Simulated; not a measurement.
# TlCl, r2SCAN: a self-consistent calculation at fixed positions

Program: an electronic-structure code (development build), plane waves with its own PAW datasets. The cell is a known structure type with other elements put in, at an estimated volume. It was generated, and needn't be a real material.

## Input

Lengths are in Å, energies in eV and positions fractional. Keys for the starting density, mixing and convergence are left out.

```yaml
crystal:
  lattice:
    - [3.824193, 0.0, 0.0]
    - [0.0, 3.824193, 0.0]
    - [0.0, 0.0, 3.824193]
  atoms:
    - { symbol: Tl, position: [0.0, 0.0, 0.0], spin: 0.5 }
    - { symbol: Cl, position: [0.5, 0.5, 0.5], spin: 0.5 }
kpoints:
  mp_grid: { grid: [5, 5, 5], shift: [0.5, 0.5, 0.5] }
magnetization:
  spin_polarized: true
scf:
  occupations: { method: fermi_dirac, width: 0.0248 }
hamiltonian:
  pseudopotentials: { kind: paw }
  xc: r2scan
basis:
  ecutwfc: 500
total_charge: 1.0
```

## Result

- Free energy: -12548.7333 eV per cell, -6274.3666 eV per atom (its zero depends on the PAW datasets)
- Energy extrapolated to zero smearing: -12548.7323 eV per cell
- Valence electrons: 19
- k-points at the start of the run: 10
- Spin: collinear, with every site's spin moment under 0.01 μB

Electrons near each atom are the smooth valence density's integral over a sphere (radii in Å: Tl 1.40, Cl 1.28). The spheres may overlap, only waves up to 11 Å⁻¹ are summed, and the values aren't ionic charges.

| Atom | Electrons |
|---|---|
| Tl 1 | 10.82 |
| Cl 2 | 5.84 |

Long-wave Fourier components of the smooth valence density, as its integral over the cell times exp(-iG·r), in electrons:

| h k l | d, Å | Re | Im |
|---|---|---|---|
| 0 0 1 | 3.824 | 3.95 | 0.00 |
| 0 1 0 | 3.824 | 3.95 | 0.00 |
| 1 0 0 | 3.824 | 3.95 | 0.00 |
| 0 1 1 | 2.704 | 9.01 | 0.00 |
| 0 1 -1 | 2.704 | 9.01 | 0.00 |
| 1 0 1 | 2.704 | 9.01 | 0.00 |
| 1 0 -1 | 2.704 | 9.01 | 0.00 |
| 1 1 0 | 2.704 | 9.01 | 0.00 |
| 1 -1 0 | 2.704 | 9.01 | 0.00 |
| 1 1 1 | 2.208 | 2.88 | 0.00 |
| 1 1 -1 | 2.208 | 2.88 | 0.00 |
| 1 -1 1 | 2.208 | 2.88 | 0.00 |
| 1 -1 -1 | 2.208 | 2.88 | 0.00 |
| 0 0 2 | 1.912 | 4.68 | 0.00 |

This state isn't known to be the ground state.
